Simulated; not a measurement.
# P2ZrH2O6, r2SCAN: a self-consistent calculation at fixed positions

Program: an electronic-structure code (development build), plane waves with its own PAW datasets. The cell is strained, with displaced atoms. It was generated, and needn't be a real material.

## Input

Lengths are in Å, energies in eV and positions fractional. Keys for the starting density, mixing and convergence are left out.

```yaml
crystal:
  lattice:
    - [5.359402, -0.0306, -0.042393]
    - [-2.706201, 4.683906, 0.045679]
    - [-0.043653, 0.029109, 5.418742]
  atoms:
    - { symbol: P, position: [0.331364, 0.655047, 0.279292] }
    - { symbol: P, position: [0.693452, 0.376624, 0.68623] }
    - { symbol: Zr, position: [0.988935, 0.976969, 0.998848] }
    - { symbol: H, position: [0.375821, 0.685871, 0.569011] }
    - { symbol: H, position: [0.673172, 0.305936, 0.460711] }
    - { symbol: O, position: [0.185072, 0.803343, 0.217068] }
    - { symbol: O, position: [0.156828, 0.357798, 0.164351] }
    - { symbol: O, position: [0.61633, 0.830322, 0.226025] }
    - { symbol: O, position: [0.835705, 0.198319, 0.8072] }
    - { symbol: O, position: [0.843401, 0.637176, 0.764695] }
    - { symbol: O, position: [0.324801, 0.163275, 0.773229] }
kpoints:
  mp_grid: { grid: [4, 4, 4], shift: [0.0, 0.5, 0.0] }
magnetization:
  spin_polarized: false
scf:
  occupations: { method: fermi_dirac }
  lower_state_search: "off"
hamiltonian:
  pseudopotentials: { kind: paw }
  xc: r2scan
basis:
  ecutwfc: 500
```

## Result

- Free energy: -9160.7002 eV per cell, -832.7909 eV per atom (its zero depends on the PAW datasets)
- Energy extrapolated to zero smearing: -9160.7002 eV per cell
- Valence electrons: 60
- k-points at the start of the run: 32
- Spin: not polarised

Electrons near each atom are the smooth valence density's integral over a sphere (radii in Å: P 1.39, Zr 1.40, H 0.66, O 0.95). The spheres may overlap, only waves up to 11 Å⁻¹ are summed, and the values aren't ionic charges.

| Atom | Electrons |
|---|---|
| P 1 | 10.32 |
| P 2 | 8.85 |
| Zr 3 | 10.43 |
| H 4 | 0.67 |
| H 5 | 0.88 |
| O 6 | 6.13 |
| O 7 | 5.99 |
| O 8 | 6.17 |
| O 9 | 5.89 |
| O 10 | 6.26 |
| O 11 | 5.78 |

Long-wave Fourier components of the smooth valence density, as the integral over the cell of the density times exp(-iG·r), in electrons:

| h k l | d, Å | Re | Im |
|---|---|---|---|
| 0 0 1 | 5.418 | 13.5 | 0.57 |
| 1 -1 0 | 4.670 | 4.51 | 0.71 |
| 0 1 0 | 4.668 | 6.00 | 1.44 |
| 1 0 0 | 4.625 | 9.27 | -0.80 |
| 1 -1 -1 | 3.571 | -6.53 | 0.22 |
| 0 1 1 | 3.555 | 21.0 | -1.77 |
| 1 0 -1 | 3.533 | 21.7 | -3.97 |
| 0 1 -1 | 3.518 | -5.23 | -0.38 |
| 1 -1 1 | 3.505 | 21.4 | 4.74 |
| 1 0 1 | 3.503 | -1.45 | 1.13 |
| 0 0 2 | 2.709 | -17.0 | -2.46 |
| 1 -2 0 | 2.704 | 1.33 | 0.84 |
| 2 -1 0 | 2.679 | 1.08 | -2.58 |
| 1 1 0 | 2.678 | 0.12 | -1.95 |

This state isn't known to be the ground state.
